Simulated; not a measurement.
# Hf2Si2Se2, HSE06: a self-consistent calculation at fixed positions

Program: an electronic-structure code (development build), plane waves with its own PAW datasets. The cell is strained, with displaced atoms. It was generated, and needn't be a real material.

## Input

Lengths are in Å, energies in eV and positions fractional. Keys for the starting density, mixing and convergence are left out.

```yaml
crystal:
  lattice:
    - [3.588891, -0.002313, 6.0e-06]
    - [-0.002313, 3.583853, -0.000404]
    - [1.3e-05, -0.000925, 8.232326]
  atoms:
    - { symbol: Hf, position: [0.059499, 0.538161, 0.256451] }
    - { symbol: Hf, position: [0.494715, 0.075953, 0.72631] }
    - { symbol: Si, position: [0.982553, 0.908867, 0.997747] }
    - { symbol: Si, position: [0.459868, 0.476783, 0.997833] }
    - { symbol: Se, position: [0.001336, 0.458616, 0.62278] }
    - { symbol: Se, position: [0.498555, 0.957051, 0.406067] }
kpoints:
  mp_grid: { grid: [3, 3, 2], shift: [0, 0, 0] }
magnetization:
  spin_polarized: false
scf:
  occupations: { method: fermi_dirac, width: 0.0103 }
hamiltonian:
  pseudopotentials: { kind: paw }
  xc: hse06
basis:
  ecutwfc: 420
```

## Result

The hybrid ran on the mesh above. Its free energy and density were then corrected to a 5×5×3 mesh, by adding the change that a PBE run showed between the two meshes.

- Free energy: -43660.8596 eV per cell, -7276.8099 eV per atom (its zero depends on the PAW datasets)
- Valence electrons: 92
- k-points at the start of the run: 10
- Spin: not polarised

Electrons near each atom are the smooth valence density's integral over a sphere (radii in Å: Hf 1.40, Si 1.40, Se 1.40). The spheres may overlap, only waves up to 11 Å⁻¹ are summed, and the values aren't ionic charges.

| Atom | Electrons |
|---|---|
| Hf 1 | 24.05 |
| Hf 2 | 24.21 |
| Si 3 | 3.65 |
| Si 4 | 3.69 |
| Se 5 | 15.50 |
| Se 6 | 15.36 |

Long-wave Fourier components of the smooth valence density, as its integral over the cell times exp(-iG·r), in electrons:

| h k l | d, Å | Re | Im |
|---|---|---|---|
| 0 0 1 | 8.232 | -21.1 | 1.95 |
| 0 0 2 | 4.116 | -30.7 | -5.23 |
| 1 0 0 | 3.589 | -1.30 | -8.19 |
| 0 1 0 | 3.584 | -1.86 | -3.51 |
| 1 0 1 | 3.290 | -2.73 | -20.5 |
| 1 0 -1 | 3.290 | 9.50 | 21.1 |
| 0 1 -1 | 3.286 | -19.8 | -18.7 |
| 0 1 1 | 3.286 | 13.4 | 21.2 |
| 0 0 3 | 2.744 | 19.4 | -1.05 |
| 1 0 2 | 2.705 | -2.79 | -7.48 |
| 1 0 -2 | 2.705 | -3.40 | 19.9 |
| 0 1 -2 | 2.703 | 12.8 | -8.85 |
| 0 1 2 | 2.703 | -2.40 | 18.1 |
| 1 -1 0 | 2.538 | -46.1 | -0.62 |

This state isn't known to be the ground state.
